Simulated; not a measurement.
# Yb2Cu2P2O2, LDA +U: a self-consistent calculation at fixed positions

Program: an electronic-structure code (development build), plane waves with its own PAW datasets. The cell is a known structure type with other elements put in, at an estimated volume. It was generated, and needn't be a real material.

## Input

Lengths are in Å, energies in eV and positions fractional. Keys for the starting density, mixing and convergence are left out.

```yaml
crystal:
  lattice:
    - [3.762818, 0.0, 0.0]
    - [0.0, 3.762818, 0.0]
    - [0.0, 0.0, 8.184131]
  symmetry: { detect: false, time_reversal: true }
  atoms:
    - { symbol: Yb, position: [0.25, 0.25, 0.66522], spin: 1.0 }
    - { symbol: Yb, position: [0.75, 0.75, 0.33478], spin: 1.0 }
    - { symbol: Cu, position: [0.75, 0.25, 0.0], spin: 1.0 }
    - { symbol: Cu, position: [0.25, 0.75, 0.0], spin: 1.0 }
    - { symbol: P, position: [0.25, 0.25, 0.1782] }
    - { symbol: P, position: [0.75, 0.75, 0.8218] }
    - { symbol: O, position: [0.75, 0.25, 0.5] }
    - { symbol: O, position: [0.25, 0.75, 0.5] }
kpoints:
  mp_grid: { grid: [5, 5, 3], shift: [0.0, 0.0, 0.5] }
magnetization:
  spin_polarized: true
scf:
  occupations: { method: fermi_dirac }
  lower_state_search: standard
hamiltonian:
  pseudopotentials: { kind: paw }
  xc: lda
  hubbard:
    projectors: all-electron-ortho-atomic
    sites:
      - { species: Cu, l: d, u_eff: 3.77 }
      - { species: Yb, l: f, u_eff: 7.4 }
      - { species: O, l: p, u_eff: 0.0 }
    v: [{ species: [Cu, O], l: [d, p], v: 0.81, r_cut: 4.91 }]
basis:
  ecutwfc: 420
```

## Result

- Free energy: -42798.3334 eV per cell, -5349.7917 eV per atom (its zero depends on the PAW datasets)
- Energy extrapolated to zero smearing: -42798.2691 eV per cell
- Valence electrons: 108
- k-points at the start of the run: 38
- Spin: collinear
- Total spin moment of the cell: about 0.0 μB

Electrons near each atom are the smooth valence density's integral over a sphere (radii in Å: Yb 1.40, Cu 1.40, P 1.39, O 0.95). The spheres may overlap, only waves up to 11 Å⁻¹ are summed, and the values aren't ionic charges. The spin moments are the program's own, from other spheres that don't overlap.

| Atom | Electrons | Spin moment, μB |
|---|---|---|
| Yb 1 | 21.94 | -0.93 |
| Yb 2 | 21.94 | 0.93 |
| Cu 3 | 18.95 | 0.00 |
| Cu 4 | 18.95 | 0.00 |
| P 5 | 4.59 | 0.01 |
| P 6 | 4.59 | -0.01 |
| O 7 | 5.62 | 0.00 |
| O 8 | 5.62 | 0.00 |

Long-wave Fourier components of the smooth valence density, as its integral over the cell times exp(-iG·r), in electrons:

| h k l | d, Å | Re | Im |
|---|---|---|---|
| 0 0 1 | 8.184 | 5.78 | 0.00 |
| 0 0 2 | 4.092 | 21.2 | 0.00 |
| 0 1 1 | 3.419 | 26.0 | 0.00 |
| 0 1 -1 | 3.419 | -26.0 | 0.00 |
| 1 0 1 | 3.419 | 26.0 | 0.00 |
| 1 0 -1 | 3.419 | -26.0 | 0.00 |
| 0 1 2 | 2.770 | -29.3 | 0.00 |
| 0 1 -2 | 2.770 | 29.3 | 0.00 |
| 1 0 2 | 2.770 | -29.3 | 0.00 |
| 1 0 -2 | 2.770 | 29.3 | 0.00 |
| 0 0 3 | 2.728 | 47.2 | 0.00 |
| 1 1 0 | 2.661 | 3.07 | 0.00 |
| 1 -1 0 | 2.661 | -3.07 | 0.00 |
| 1 1 1 | 2.530 | 32.6 | 0.00 |

This state isn't known to be the ground state.
